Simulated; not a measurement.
# Ir2Tm2, revPBE +U with spin-orbit coupling: a self-consistent calculation at fixed positions

Program: an electronic-structure code (development build), plane waves with its own PAW datasets. The cell is strained, with displaced atoms. It was generated, and needn't be a real material.

## Input

Lengths are in Å, energies in eV and positions fractional. Keys for the starting density, mixing and convergence are left out.

```yaml
crystal:
  lattice:
    - [3.578501, 0.000969, -3.601888]
    - [0.06966, 3.371495, 0.068692]
    - [3.364085, 0.138352, 3.387472]
  atoms:
    - { symbol: Ir, position: [0.036013, 0.016974, 0.998985] }
    - { symbol: Ir, position: [0.492646, 0.978356, 0.547791] }
    - { symbol: Tm, position: [0.043761, 0.461631, 0.460936] }
    - { symbol: Tm, position: [0.549836, 0.537665, 0.983375] }
kpoints:
  mp_grid: { grid: [4, 5, 4], shift: [0.5, 0.0, 0.0] }
magnetization:
  noncollinear: true
  spin_orbit: true
scf:
  occupations: { method: cold, width: 0.0547 }
hamiltonian:
  pseudopotentials: { kind: paw_fr }
  xc: revpbe
  hubbard:
    projectors: all-electron-ortho-atomic
    sites: [{ species: Ir, l: d, u: 6.58, j: 0.32 }]
basis:
  ecutwfc: 420
```

## Result

- Free energy: -49815.6467 eV per cell, -12453.9117 eV per atom (its zero depends on the PAW datasets)
- Energy extrapolated to zero smearing: -49815.6529 eV per cell
- Valence electrons: 80
- k-points at the start of the run: 40
- Spin: spinor wavefunctions, with every site's spin moment under 0.01 μB

Electrons near each atom are the smooth valence density's integral over a sphere (radii in Å: Ir 1.40, Tm 1.40). The spheres may overlap, only waves up to 11 Å⁻¹ are summed, and the values aren't ionic charges.

| Atom | Electrons |
|---|---|
| Ir 1 | 16.03 |
| Ir 2 | 16.09 |
| Tm 3 | 20.93 |
| Tm 4 | 20.97 |

Eigenvalues of the Hubbard occupation matrices (spin and orbital together):

- Ir 1 5d: 0.68 0.68 0.75 0.75 0.89 0.89 0.92 0.92 0.92 0.92
- Ir 2 5d: 0.71 0.71 0.75 0.75 0.89 0.89 0.91 0.91 0.92 0.92

Long-wave Fourier components of the smooth valence density, as its integral over the cell times exp(-iG·r), in electrons:

| h k l | d, Å | Re | Im |
|---|---|---|---|
| 1 0 0 | 5.077 | -0.14 | -3.11 |
| 0 0 1 | 4.768 | 1.09 | 1.50 |
| 1 0 -1 | 3.487 | -8.28 | 16.7 |
| 1 0 1 | 3.464 | -11.3 | -1.39 |
| 0 1 0 | 3.367 | -10.3 | 0.26 |
| 0 1 1 | 2.829 | -1.58 | 9.68 |
| 1 1 0 | 2.807 | -2.58 | -12.2 |
| 1 -1 0 | 2.805 | 1.88 | 6.06 |
| 0 1 -1 | 2.678 | 1.63 | 0.09 |
| 2 0 0 | 2.539 | 39.2 | -18.5 |
| 1 -1 -1 | 2.475 | 39.5 | -11.3 |
| 1 1 1 | 2.468 | 41.5 | -6.57 |
| 0 0 2 | 2.384 | 38.9 | 4.87 |
| 1 1 -1 | 2.373 | 37.4 | -10.8 |

This state isn't known to be the ground state. An open f shell has many self-consistent states, and a run often ends in a higher one.
